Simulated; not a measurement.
# NOH3, PBE: a self-consistent calculation at fixed positions

Program: an electronic-structure code (development build), plane waves with its own PAW datasets. The system is an isolated atom, molecule or cluster in a periodic box.

## Input

Lengths are in Å, energies in eV and positions fractional. Keys for the starting density, mixing and convergence are left out.

```yaml
crystal:
  lattice:
    - [10.654164, 0.0, 0.0]
    - [0.0, 9.194435, 0.0]
    - [0.0, 0.0, 9.640741]
  atoms:
    - { symbol: "N", position: [0.542234526, 0.536920075, 0.482389998] }
    - { symbol: O, position: [0.451925868, 0.485217874, 0.575981847] }
    - { symbol: H, position: [0.616314432, 0.555399664, 0.533712971] }
    - { symbol: H, position: [0.558154364, 0.448323034, 0.424018153] }
    - { symbol: H, position: [0.383685568, 0.444600336, 0.523284134] }
kpoints:
  mp_grid: { grid: [1, 1, 1], shift: [0.0, 0.0, 0.0] }
magnetization:
  spin_polarized: false
scf:
  occupations: { method: fermi_dirac, width: 0.0455 }
  lower_state_search: "off"
hamiltonian:
  pseudopotentials: { kind: paw }
  xc: pbe
basis:
  ecutwfc: 420
```

## Result

- Free energy: -997.1154 eV per cell, -199.4231 eV per atom (its zero depends on the PAW datasets)
- Energy extrapolated to zero smearing: -997.1154 eV per cell
- Valence electrons: 14
- k-points at the start of the run: 1
- Spin: not polarised

Electrons near each atom are the smooth valence density's integral over a sphere (radii in Å: N 1.02, O 0.95, H 0.66). The spheres may overlap, only waves up to 11 Å⁻¹ are summed, and the values aren't ionic charges.

| Atom | Electrons |
|---|---|
| N 1 | 5.59 |
| O 2 | 5.96 |
| H 3 | 1.11 |
| H 4 | 1.00 |
| H 5 | 1.07 |

Long-wave Fourier components of the smooth valence density, as its integral over the cell times exp(-iG·r), in electrons:

| h k l | d, Å | Re | Im |
|---|---|---|---|
| 1 0 0 | 10.654 | -12.7 | -0.17 |
| 0 0 1 | 9.641 | -12.6 | 2.13 |
| 0 1 0 | 9.194 | -13.1 | 0.44 |
| 1 0 1 | 7.149 | 12.5 | -1.92 |
| 1 0 -1 | 7.149 | 10.3 | 1.93 |
| 1 1 0 | 6.961 | 11.2 | -0.18 |
| 1 -1 0 | 6.961 | 12.5 | 0.63 |
| 0 1 1 | 6.654 | 12.1 | -2.54 |
| 0 1 -1 | 6.654 | 11.4 | 1.58 |
| 1 1 1 | 5.644 | -11.3 | 2.14 |
| 1 1 -1 | 5.644 | -8.66 | -1.37 |
| 1 -1 1 | 5.644 | -11.9 | 1.47 |
| 1 -1 -1 | 5.644 | -10.5 | -2.49 |
| 2 0 0 | 5.327 | 9.33 | 0.36 |

This state isn't known to be the ground state.
